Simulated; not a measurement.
# Pd4Hf4Si4, r2SCAN: a self-consistent calculation at fixed positions

Program: an electronic-structure code (development build), plane waves with its own PAW datasets. The cell is a crystal's, with a point defect. It was generated, and needn't be a real material.

## Input

Lengths are in Å, energies in eV and positions fractional. Keys for the starting density, mixing and convergence are left out.

```yaml
crystal:
  lattice:
    - [6.664065, 0.039879, 0.03832]
    - [0.023515, 3.960458, 0.008108]
    - [0.044124, 0.015833, 7.680567]
  atoms:
    - { symbol: Pd, position: [0.005328, 0.268928, 0.170837] }
    - { symbol: Hf, position: [0.451761, 0.786139, 0.690666] }
    - { symbol: Hf, position: [0.592194, 0.257568, 0.287845] }
    - { symbol: Hf, position: [0.987853, 0.811248, 0.840958] }
    - { symbol: Si, position: [0.742271, 0.190381, 0.63379] }
    - { symbol: Si, position: [0.703553, 0.675595, 0.120315] }
    - { symbol: Si, position: [0.275086, 0.288985, 0.879357] }
    - { symbol: Si, position: [0.256146, 0.788677, 0.378095] }
    - { symbol: Hf, position: [0.1143, 0.198296, 0.537451] }
    - { symbol: Pd, position: [0.349489, 0.760547, 0.07309] }
    - { symbol: Pd, position: [0.659535, 0.223536, 0.951842] }
    - { symbol: Pd, position: [0.840108, 0.766212, 0.453501] }
kpoints:
  mp_grid: { grid: [3, 5, 3], shift: [0.5, 0.0, 0.0] }
magnetization:
  spin_polarized: false
scf:
  occupations: { method: gaussian, width: 0.1121 }
  lower_state_search: "off"
hamiltonian:
  pseudopotentials: { kind: paw }
  xc: r2scan
basis:
  ecutwfc: 500
```

## Result

- Free energy: -93435.8517 eV per cell, -7786.3210 eV per atom (its zero depends on the PAW datasets)
- Energy extrapolated to zero smearing: -93435.8360 eV per cell
- Valence electrons: 192
- k-points at the start of the run: 23
- Spin: not polarised

Electrons near each atom are the smooth valence density's integral over a sphere (radii in Å: Pd 1.40, Hf 1.40, Si 1.40). The spheres may overlap, only waves up to 11 Å⁻¹ are summed, and the values aren't ionic charges.

| Atom | Electrons |
|---|---|
| Pd 1 | 17.24 |
| Hf 2 | 24.01 |
| Hf 3 | 24.21 |
| Hf 4 | 23.92 |
| Si 5 | 3.89 |
| Si 6 | 4.22 |
| Si 7 | 3.65 |
| Si 8 | 3.81 |
| Hf 9 | 24.39 |
| Pd 10 | 17.60 |
| Pd 11 | 17.75 |
| Pd 12 | 17.61 |

Long-wave Fourier components of the smooth valence density, as the integral over the cell of the density times exp(-iG·r), in electrons:

| h k l | d, Å | Re | Im |
|---|---|---|---|
| 0 0 1 | 7.680 | -1.83 | 3.17 |
| 1 0 0 | 6.663 | 4.15 | 5.74 |
| 1 0 1 | 5.062 | 4.28 | 10.1 |
| 1 0 -1 | 5.005 | -22.9 | -3.34 |
| 0 1 0 | 3.960 | 20.6 | -0.93 |
| 0 0 2 | 3.840 | 0.70 | -2.49 |
| 0 1 1 | 3.526 | -44.5 | 19.6 |
| 0 1 -1 | 3.514 | 36.0 | -8.61 |
| 1 1 0 | 3.422 | 18.8 | -7.74 |
| 1 -1 0 | 3.387 | -6.57 | 1.53 |
| 1 0 2 | 3.344 | -9.62 | 5.67 |
| 2 0 0 | 3.332 | 35.9 | -11.4 |
| 1 0 -2 | 3.311 | 50.0 | -15.7 |
| 1 1 1 | 3.137 | 33.1 | 12.7 |

This state isn't known to be the ground state.
